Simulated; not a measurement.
# I2Na2O4H8, PBE: a self-consistent calculation at fixed positions

Program: an electronic-structure code (development build), plane waves with its own PAW datasets. The cell comes from a database entry, at a slightly scaled volume.

## Input

Lengths are in Å, energies in eV and positions fractional. Keys for the starting density, mixing and convergence are left out.

```yaml
crystal:
  lattice:
    - [6.020624, 0.0, 0.0]
    - [-2.997142, 6.519256, 0.0]
    - [-1.049521, -3.125123, 6.392943]
  atoms:
    - { symbol: I, position: [0.13488, 0.877, 0.22314] }
    - { symbol: I, position: [0.86512, 0.123, 0.77686] }
    - { symbol: Na, position: [0.81825, 0.64198, 0.48136] }
    - { symbol: Na, position: [0.18175, 0.35802, 0.51864] }
    - { symbol: O, position: [0.38251, 0.51221, 0.2879] }
    - { symbol: O, position: [0.61749, 0.48779, 0.7121] }
    - { symbol: O, position: [0.21524, 0.7204, 0.71123] }
    - { symbol: O, position: [0.78476, 0.2796, 0.28877] }
    - { symbol: H, position: [0.382028, 0.848174, 0.733314] }
    - { symbol: H, position: [0.617972, 0.151826, 0.266686] }
    - { symbol: H, position: [0.210063, 0.74433, 0.852573] }
    - { symbol: H, position: [0.789937, 0.25567, 0.147427] }
    - { symbol: H, position: [0.274529, 0.378016, 0.152909] }
    - { symbol: H, position: [0.725471, 0.621984, 0.847091] }
    - { symbol: H, position: [0.34703, 0.632456, 0.283509] }
    - { symbol: H, position: [0.65297, 0.367544, 0.716491] }
kpoints:
  mp_grid: { grid: [4, 3, 3], shift: [0.5, 0.5, 0.0] }
magnetization:
  spin_polarized: false
scf:
  occupations: { method: fermi_dirac }
  lower_state_search: "off"
hamiltonian:
  pseudopotentials: { kind: paw }
  xc: pbe
basis:
  ecutwfc: 420
```

## Result

- Free energy: -20402.9800 eV per cell, -1275.1862 eV per atom (its zero depends on the PAW datasets)
- Energy extrapolated to zero smearing: -20402.9800 eV per cell
- Valence electrons: 84
- k-points at the start of the run: 18
- Spin: not polarised

Electrons near each atom are the smooth valence density's integral over a sphere (radii in Å: I 1.40, Na 1.40, O 0.95, H 0.66). The spheres may overlap, only waves up to 11 Å⁻¹ are summed, and the values aren't ionic charges.

| Atom | Electrons |
|---|---|
| I 1 | 15.13 |
| I 2 | 15.13 |
| Na 3 | 8.29 |
| Na 4 | 8.29 |
| O 5 | 5.98 |
| O 6 | 5.98 |
| O 7 | 5.98 |
| O 8 | 5.98 |
| H 9 | 1.02 |
| H 10 | 1.02 |
| H 11 | 1.02 |
| H 12 | 1.02 |
| H 13 | 1.01 |
| H 14 | 1.01 |
| H 15 | 1.01 |
| H 16 | 1.01 |

Long-wave Fourier components of the smooth valence density, as its integral over the cell times exp(-iG·r), in electrons:

| h k l | d, Å | Re | Im |
|---|---|---|---|
| 0 0 1 | 6.393 | -15.3 | 0.00 |
| 0 1 0 | 5.857 | -3.81 | 0.00 |
| 0 1 -1 | 5.758 | 6.74 | 0.00 |
| 1 -1 0 | 5.453 | 0.12 | 0.00 |
| 1 0 0 | 5.158 | 17.6 | 0.00 |
| 1 0 -1 | 4.888 | 14.1 | 0.00 |
| 1 -1 1 | 4.270 | -23.3 | 0.00 |
| 1 -1 -1 | 4.037 | 10.9 | 0.00 |
| 0 1 1 | 3.602 | 21.0 | 0.00 |
| 0 1 -2 | 3.533 | -18.6 | 0.00 |
| 1 1 -1 | 3.521 | 11.7 | 0.00 |
| 1 0 1 | 3.486 | -14.4 | 0.00 |
| 1 -2 1 | 3.415 | -22.8 | 0.00 |
| 1 -2 0 | 3.372 | -35.4 | 0.00 |

This state isn't known to be the ground state.
